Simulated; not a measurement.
# V2Rb2Br6, PBE: a self-consistent calculation at fixed positions

Program: an electronic-structure code (development build), plane waves with its own PAW datasets. The cell matches entry 1530069 of the Crystallography Open Database, at 1.010 times its volume per atom.

## Input

Lengths are in Å, energies in eV and positions fractional. Keys for the starting density, mixing and convergence are left out.

```yaml
crystal:
  lattice:
    - [7.431825, 0.0, 0.0]
    - [-3.715913, 6.436153, 0.0]
    - [0.0, 0.0, 6.300197]
  atoms:
    - { symbol: V, position: [0.0, 0.0, 0.0] }
    - { symbol: V, position: [0.0, 0.0, 0.5] }
    - { symbol: Rb, position: [0.3333, 0.6667, 0.75] }
    - { symbol: Rb, position: [0.6666, 0.3333, 0.25] }
    - { symbol: Br, position: [0.1666, 0.3332, 0.25] }
    - { symbol: Br, position: [0.8334, 0.1666, 0.75] }
    - { symbol: Br, position: [0.6668, 0.8334, 0.25] }
    - { symbol: Br, position: [0.8334, 0.6668, 0.75] }
    - { symbol: Br, position: [0.1666, 0.8334, 0.25] }
    - { symbol: Br, position: [0.3332, 0.1666, 0.75] }
kpoints:
  mp_grid: { grid: [3, 3, 3], shift: [0.0, 0.0, 0.5] }
magnetization:
  spin_polarized: false
scf:
  occupations: { method: fermi_dirac }
  lower_state_search: "off"
hamiltonian:
  pseudopotentials: { kind: paw }
  xc: pbe
basis:
  ecutwfc: 420
```

## Result

- Free energy: -29068.6350 eV per cell, -2906.8635 eV per atom (its zero depends on the PAW datasets)
- Energy extrapolated to zero smearing: -29068.3347 eV per cell
- Valence electrons: 86
- k-points at the start of the run: 8
- Spin: not polarised

Electrons near each atom are the smooth valence density's integral over a sphere (radii in Å: V 1.40, Rb 1.40, Br 1.40). The spheres may overlap, only waves up to 11 Å⁻¹ are summed, and the values aren't ionic charges.

| Atom | Electrons |
|---|---|
| V 1 | 11.89 |
| V 2 | 11.89 |
| Rb 3 | 7.43 |
| Rb 4 | 7.43 |
| Br 5 | 6.11 |
| Br 6 | 6.11 |
| Br 7 | 6.11 |
| Br 8 | 6.11 |
| Br 9 | 6.11 |
| Br 10 | 6.11 |

Long-wave Fourier components of the smooth valence density, as its integral over the cell times exp(-iG·r), in electrons:

| h k l | d, Å | Re | Im |
|---|---|---|---|
| 0 1 0 | 6.436 | 21.7 | 0.00 |
| 1 -1 0 | 6.436 | 21.7 | 0.00 |
| 1 0 0 | 6.436 | 21.7 | 0.00 |
| 0 1 1 | 4.502 | -2.24 | 0.00 |
| 0 1 -1 | 4.502 | 2.24 | 0.00 |
| 1 -1 1 | 4.502 | -2.24 | 0.00 |
| 1 -1 -1 | 4.502 | 2.24 | 0.00 |
| 1 0 1 | 4.502 | 2.24 | 0.00 |
| 1 0 -1 | 4.502 | -2.24 | 0.00 |
| 1 -2 0 | 3.716 | 21.4 | 0.00 |
| 1 1 0 | 3.716 | 21.4 | 0.00 |
| 2 -1 0 | 3.716 | 21.4 | 0.01 |
| 0 2 0 | 3.218 | 3.27 | 0.00 |
| 2 -2 0 | 3.218 | 3.27 | 0.00 |

This state isn't known to be the ground state.
